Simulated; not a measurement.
# NiF4O2, PBE: a self-consistent calculation at fixed positions

Program: an electronic-structure code (development build), plane waves with its own PAW datasets. The system is an isolated atom, molecule or cluster in a periodic box.

## Input

Lengths are in Å, energies in eV and positions fractional. Keys for the starting density, mixing and convergence are left out.

```yaml
crystal:
  lattice:
    - [10.160468, 0.0, 0.0]
    - [0.0, 10.454845, 0.0]
    - [0.0, 0.0, 10.850643]
  atoms:
    - { symbol: Ni, position: [0.490008984, 0.50476548, 0.506129021], spin: 2 }
    - { symbol: F, position: [0.40911205, 0.558235275, 0.643139385] }
    - { symbol: F, position: [0.381101243, 0.370370609, 0.481122045] }
    - { symbol: F, position: [0.576089814, 0.45161989, 0.356860615] }
    - { symbol: F, position: [0.618898757, 0.629629391, 0.53223397] }
    - { symbol: O, position: [0.581503211, 0.401326688, 0.584495515] }
    - { symbol: O, position: [0.405083986, 0.597392908, 0.428169172] }
kpoints:
  mp_grid: { grid: [1, 1, 1], shift: [0.0, 0.0, 0.0] }
magnetization:
  spin_polarized: true
scf:
  occupations: { method: gaussian, width: 0.0399 }
hamiltonian:
  pseudopotentials: { kind: paw }
  xc: pbe
basis:
  ecutwfc: 420
```

## Result

- Free energy: -10193.1699 eV per cell, -1456.1671 eV per atom (its zero depends on the PAW datasets)
- Energy extrapolated to zero smearing: -10193.1699 eV per cell
- Valence electrons: 58
- k-points at the start of the run: 1
- Spin: collinear
- Total spin moment of the cell: about 0.0 μB

Electrons near each atom are the smooth valence density's integral over a sphere (radii in Å: Ni 1.38, F 0.96, O 0.95). The spheres may overlap, only waves up to 11 Å⁻¹ are summed, and the values aren't ionic charges. The spin moments are the program's own, from other spheres that don't overlap.

| Atom | Electrons | Spin moment, μB |
|---|---|---|
| Ni 1 | 20.51 | 0.28 |
| F 2 | 6.59 | -0.01 |
| F 3 | 6.56 | -0.09 |
| F 4 | 6.51 | -0.03 |
| F 5 | 6.54 | -0.06 |
| O 6 | 5.26 | -1.16 |
| O 7 | 5.42 | 1.01 |

Long-wave Fourier components of the smooth valence density, as its integral over the cell times exp(-iG·r), in electrons:

| h k l | d, Å | Re | Im |
|---|---|---|---|
| 0 0 1 | 10.851 | -49.7 | 1.64 |
| 0 1 0 | 10.455 | -49.1 | 0.89 |
| 1 0 0 | 10.161 | -49.0 | -2.02 |
| 0 1 1 | 7.529 | 39.8 | -2.00 |
| 0 1 -1 | 7.529 | 44.0 | 0.45 |
| 1 0 1 | 7.417 | 43.2 | 0.64 |
| 1 0 -1 | 7.417 | 40.9 | 3.14 |
| 1 1 0 | 7.286 | 41.1 | 1.25 |
| 1 -1 0 | 7.286 | 43.3 | 2.39 |
| 1 1 1 | 6.049 | -34.0 | -0.20 |
| 1 1 -1 | 6.049 | -33.7 | -2.11 |
| 1 -1 1 | 6.049 | -41.7 | -1.36 |
| 1 -1 -1 | 6.049 | -34.8 | -3.11 |
| 0 0 2 | 5.425 | 31.0 | -2.73 |

This state isn't known to be the ground state.
